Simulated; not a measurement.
# CsPd2Se2, r2SCAN: a self-consistent calculation at fixed positions

Program: an electronic-structure code (development build), plane waves with its own PAW datasets. The cell is a known structure type with other elements put in, at an estimated volume. It was generated, and needn't be a real material.

## Input

Lengths are in Å, energies in eV and positions fractional. Keys for the starting density, mixing and convergence are left out.

```yaml
crystal:
  lattice:
    - [0.0, 4.157495, 0.0]
    - [4.157495, 0.0, 0.0]
    - [2.078748, 2.078748, -7.132632]
  atoms:
    - { symbol: Cs, position: [0.0, 0.0, 0.0] }
    - { symbol: Pd, position: [0.75, 0.25, 0.5] }
    - { symbol: Pd, position: [0.25, 0.75, 0.5] }
    - { symbol: Se, position: [0.35429, 0.35429, 0.29142] }
    - { symbol: Se, position: [0.64571, 0.64571, 0.70858] }
kpoints:
  mp_grid: { grid: [5, 5, 3], shift: [0.5, 0.5, 0.0] }
magnetization:
  spin_polarized: false
scf:
  occupations: { method: fermi_dirac }
  lower_state_search: "off"
hamiltonian:
  pseudopotentials: { kind: paw }
  xc: r2scan
basis:
  ecutwfc: 500
```

## Result

- Free energy: -30616.5167 eV per cell, -6123.3033 eV per atom (its zero depends on the PAW datasets)
- Energy extrapolated to zero smearing: -30616.4322 eV per cell
- Valence electrons: 77
- k-points at the start of the run: 24
- Spin: not polarised

Electrons near each atom are the smooth valence density's integral over a sphere (radii in Å: Cs 1.40, Pd 1.40, Se 1.40). The spheres may overlap, only waves up to 11 Å⁻¹ are summed, and the values aren't ionic charges.

| Atom | Electrons |
|---|---|
| Cs 1 | 6.71 |
| Pd 2 | 17.35 |
| Pd 3 | 17.35 |
| Se 4 | 15.10 |
| Se 5 | 15.10 |

Long-wave Fourier components of the smooth valence density, as its integral over the cell times exp(-iG·r), in electrons:

| h k l | d, Å | Re | Im |
|---|---|---|---|
| 0 0 1 | 7.133 | -33.6 | 0.00 |
| 0 1 0 | 3.991 | -10.8 | 0.00 |
| 0 1 1 | 3.991 | -10.8 | 0.00 |
| 1 0 0 | 3.991 | -10.8 | 0.00 |
| 1 0 1 | 3.991 | -10.8 | 0.00 |
| 0 0 2 | 3.566 | 9.28 | 0.00 |
| 0 1 2 | 3.130 | 23.8 | 0.00 |
| 0 1 -1 | 3.130 | 23.8 | 0.00 |
| 1 0 2 | 3.130 | 23.8 | 0.00 |
| 1 0 -1 | 3.130 | 23.8 | 0.00 |
| 1 1 1 | 2.940 | 1.39 | 0.00 |
| 1 -1 0 | 2.940 | 1.39 | 0.00 |
| 1 1 0 | 2.718 | 18.6 | 0.00 |
| 1 1 2 | 2.718 | 18.6 | 0.00 |

This state isn't known to be the ground state.
